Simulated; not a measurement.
# ScGe, a composed functional: a self-consistent calculation at fixed positions

Program: an electronic-structure code (development build), plane waves with its own PAW datasets. The cell is a known structure type with other elements put in, at an estimated volume. It was generated, and needn't be a real material.

## Input

Lengths are in Å, energies in eV and positions fractional. Keys for the starting density, mixing and convergence are left out.

```yaml
crystal:
  lattice:
    - [0.0, 3.683063, 0.0]
    - [3.683063, 0.0, 0.0]
    - [1.841532, 1.841532, -2.890932]
  atoms:
    - { symbol: Sc, position: [0.414, 0.414, 0.172] }
    - { symbol: Ge, position: [0.0, 0.0, 0.0] }
kpoints:
  mp_grid: { grid: [6, 6, 6], shift: [0.0, 0.0, 0.0] }
magnetization:
  spin_polarized: false
scf:
  occupations: { method: cold, width: 0.0199 }
  lower_state_search: "off"
hamiltonian:
  pseudopotentials: { kind: paw }
  xc: { exchange: b88, correlation: vwn5 }
basis:
  ecutwfc: 420
```

## Result

- Free energy: -6504.7231 eV per cell, -3252.3616 eV per atom (its zero depends on the PAW datasets)
- Energy extrapolated to zero smearing: -6504.7229 eV per cell
- Valence electrons: 25
- k-points at the start of the run: 30
- Spin: not polarised

Electrons near each atom are the smooth valence density's integral over a sphere (radii in Å: Sc 1.40, Ge 1.40). The spheres may overlap, only waves up to 11 Å⁻¹ are summed, and the values aren't ionic charges.

| Atom | Electrons |
|---|---|
| Sc 1 | 9.80 |
| Ge 2 | 13.28 |

Long-wave Fourier components of the smooth valence density, as its integral over the cell times exp(-iG·r), in electrons:

| h k l | d, Å | Re | Im |
|---|---|---|---|
| 1 0 0 | 3.106 | 4.34 | -3.39 |
| 0 1 0 | 3.106 | 4.34 | -3.39 |
| 0 1 1 | 3.106 | 4.34 | 3.39 |
| 1 0 1 | 3.106 | 4.34 | 3.39 |
| 0 0 1 | 2.891 | 12.5 | -5.44 |
| 1 -1 0 | 2.604 | 14.5 | 0.00 |
| 1 1 1 | 2.604 | 14.5 | 0.00 |
| 1 -1 -1 | 1.935 | 8.92 | 3.47 |
| 1 1 0 | 1.935 | 8.92 | 3.47 |
| 1 1 2 | 1.935 | 8.92 | -3.47 |
| 1 -1 1 | 1.935 | 8.92 | -3.47 |
| 0 2 1 | 1.841 | 10.4 | 0.00 |
| 2 0 1 | 1.841 | 10.4 | 0.00 |
| 1 0 -1 | 1.708 | 6.48 | -3.25 |

This state isn't known to be the ground state.
